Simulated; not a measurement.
# B3La3Pt6, r2SCAN: a self-consistent calculation at fixed positions

Program: an electronic-structure code (development build), plane waves with its own PAW datasets. The cell is strained, with displaced atoms. It was generated, and needn't be a real material.

## Input

Lengths are in Å, energies in eV and positions fractional. Keys for the starting density, mixing and convergence are left out.

```yaml
crystal:
  lattice:
    - [5.518983, -0.092561, -0.010222]
    - [-2.839652, 4.719486, -0.038251]
    - [-0.01462, -0.07161, 7.849347]
  atoms:
    - { symbol: B, position: [0.495897, 0.010499, 0.505906] }
    - { symbol: B, position: [0.49795, 0.499559, 0.833728] }
    - { symbol: B, position: [0.000482, 0.501729, 0.181288] }
    - { symbol: La, position: [0.505794, 0.978094, 0.998567] }
    - { symbol: La, position: [0.503991, 0.506247, 0.343356] }
    - { symbol: La, position: [0.993111, 0.523693, 0.668354] }
    - { symbol: Pt, position: [0.130629, 0.282337, 0.989241] }
    - { symbol: Pt, position: [0.846952, 0.151921, 0.339474] }
    - { symbol: Pt, position: [0.695432, 0.836453, 0.668467] }
    - { symbol: Pt, position: [0.850672, 0.686163, 0.005963] }
    - { symbol: Pt, position: [0.159728, 0.841883, 0.334315] }
    - { symbol: Pt, position: [0.312306, 0.135733, 0.662376] }
kpoints:
  mp_grid: { grid: [4, 4, 3], shift: [0.0, 0.0, 0.5] }
magnetization:
  spin_polarized: false
scf:
  occupations: { method: cold, width: 0.0347 }
  lower_state_search: "off"
hamiltonian:
  pseudopotentials: { kind: paw }
  xc: r2scan
basis:
  ecutwfc: 500
```

## Result

- Free energy: -94495.4835 eV per cell, -7874.6236 eV per atom (its zero depends on the PAW datasets)
- Energy extrapolated to zero smearing: -94495.4834 eV per cell
- Valence electrons: 150
- k-points at the start of the run: 26
- Spin: not polarised

Electrons near each atom are the smooth valence density's integral over a sphere (radii in Å: B 1.15, La 1.40, Pt 1.40). The spheres may overlap, only waves up to 11 Å⁻¹ are summed, and the values aren't ionic charges.

| Atom | Electrons |
|---|---|
| B 1 | 3.41 |
| B 2 | 3.20 |
| B 3 | 3.26 |
| La 4 | 8.29 |
| La 5 | 8.30 |
| La 6 | 8.34 |
| Pt 7 | 17.17 |
| Pt 8 | 17.27 |
| Pt 9 | 17.28 |
| Pt 10 | 17.28 |
| Pt 11 | 17.40 |
| Pt 12 | 17.40 |

Long-wave Fourier components of the smooth valence density, as the integral over the cell of the density times exp(-iG·r), in electrons:

| h k l | d, Å | Re | Im |
|---|---|---|---|
| 0 0 1 | 7.848 | -1.52 | 1.18 |
| 1 -1 0 | 4.822 | 11.7 | -2.19 |
| 1 0 0 | 4.681 | 15.0 | 1.67 |
| 0 1 0 | 4.671 | 15.6 | 3.09 |
| 1 -1 1 | 4.120 | 9.68 | 16.6 |
| 1 -1 -1 | 4.098 | 7.22 | -13.0 |
| 0 1 -1 | 4.047 | -15.4 | -1.32 |
| 1 0 -1 | 4.043 | 10.4 | 15.4 |
| 1 0 1 | 3.998 | 10.5 | -13.0 |
| 0 1 1 | 3.981 | -15.7 | 0.11 |
| 0 0 2 | 3.924 | 1.57 | 1.74 |
| 1 -1 2 | 3.053 | 0.44 | -6.86 |
| 1 -1 -2 | 3.035 | 10.1 | 8.67 |
| 0 1 -2 | 3.032 | -11.1 | -1.45 |

This state isn't known to be the ground state.
